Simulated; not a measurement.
# I2ORb4, a composed functional: a self-consistent calculation at fixed positions

Program: an electronic-structure code (development build), plane waves with its own PAW datasets. The cell is a known structure type with other elements put in, at an estimated volume. It was generated, and needn't be a real material.

## Input

Lengths are in Å, energies in eV and positions fractional. Keys for the starting density, mixing and convergence are left out.

```yaml
crystal:
  lattice:
    - [0.0, 5.596959, 0.0]
    - [5.596959, 0.0, 0.0]
    - [2.79848, 2.79848, -8.867335]
  atoms:
    - { symbol: I, position: [0.35614, 0.35614, 0.28772] }
    - { symbol: I, position: [0.64386, 0.64386, 0.71228] }
    - { symbol: O, position: [0.0, 0.0, 0.0] }
    - { symbol: Rb, position: [0.15489, 0.15489, 0.69022] }
    - { symbol: Rb, position: [0.84511, 0.84511, 0.30978] }
    - { symbol: Rb, position: [0.5, 0.0, 0.0] }
    - { symbol: Rb, position: [0.0, 0.5, 0.0] }
kpoints:
  mp_grid: { grid: [2, 2, 1], shift: [0, 0, 0] }
magnetization:
  spin_polarized: false
scf:
  occupations: { method: fermi_dirac }
hamiltonian:
  pseudopotentials: { kind: paw }
  xc:
    exchange: pbe
    correlation: pbe
    exx: { coeff: 0.263, omega: 0.281 }
basis:
  ecutwfc: 420
```

## Result

The hybrid ran on the mesh above. Its free energy and density were then corrected to a 4×4×2 mesh, by adding the change that a PBE run showed between the two meshes.

- Free energy: -28689.1855 eV per cell, -4098.4551 eV per atom (its zero depends on the PAW datasets)
- Valence electrons: 76
- k-points at the start of the run: 3
- Spin: not polarised

Electrons near each atom are the smooth valence density's integral over a sphere (radii in Å: I 1.40, O 0.95, Rb 1.40). The spheres may overlap, only waves up to 11 Å⁻¹ are summed, and the values aren't ionic charges.

| Atom | Electrons |
|---|---|
| I 1 | 15.15 |
| I 2 | 15.15 |
| O 3 | 5.57 |
| Rb 4 | 7.47 |
| Rb 5 | 7.47 |
| Rb 6 | 7.49 |
| Rb 7 | 7.49 |

Long-wave Fourier components of the smooth valence density, as its integral over the cell times exp(-iG·r), in electrons:

| h k l | d, Å | Re | Im |
|---|---|---|---|
| 0 0 1 | 8.867 | 8.88 | 0.00 |
| 0 1 0 | 5.338 | -4.10 | 0.00 |
| 0 1 1 | 5.338 | -4.11 | 0.00 |
| 1 0 0 | 5.338 | -4.10 | 0.00 |
| 1 0 1 | 5.338 | -4.11 | 0.00 |
| 0 0 2 | 4.434 | -14.4 | 0.00 |
| 0 1 2 | 4.064 | 17.6 | 0.00 |
| 0 1 -1 | 4.064 | 17.6 | 0.00 |
| 1 0 2 | 4.064 | 17.6 | 0.00 |
| 1 0 -1 | 4.064 | 17.6 | 0.00 |
| 1 1 1 | 3.958 | 30.4 | 0.00 |
| 1 -1 0 | 3.958 | 30.4 | 0.00 |
| 1 1 0 | 3.614 | -14.3 | 0.00 |
| 1 1 2 | 3.614 | -14.3 | 0.00 |

This state isn't known to be the ground state.
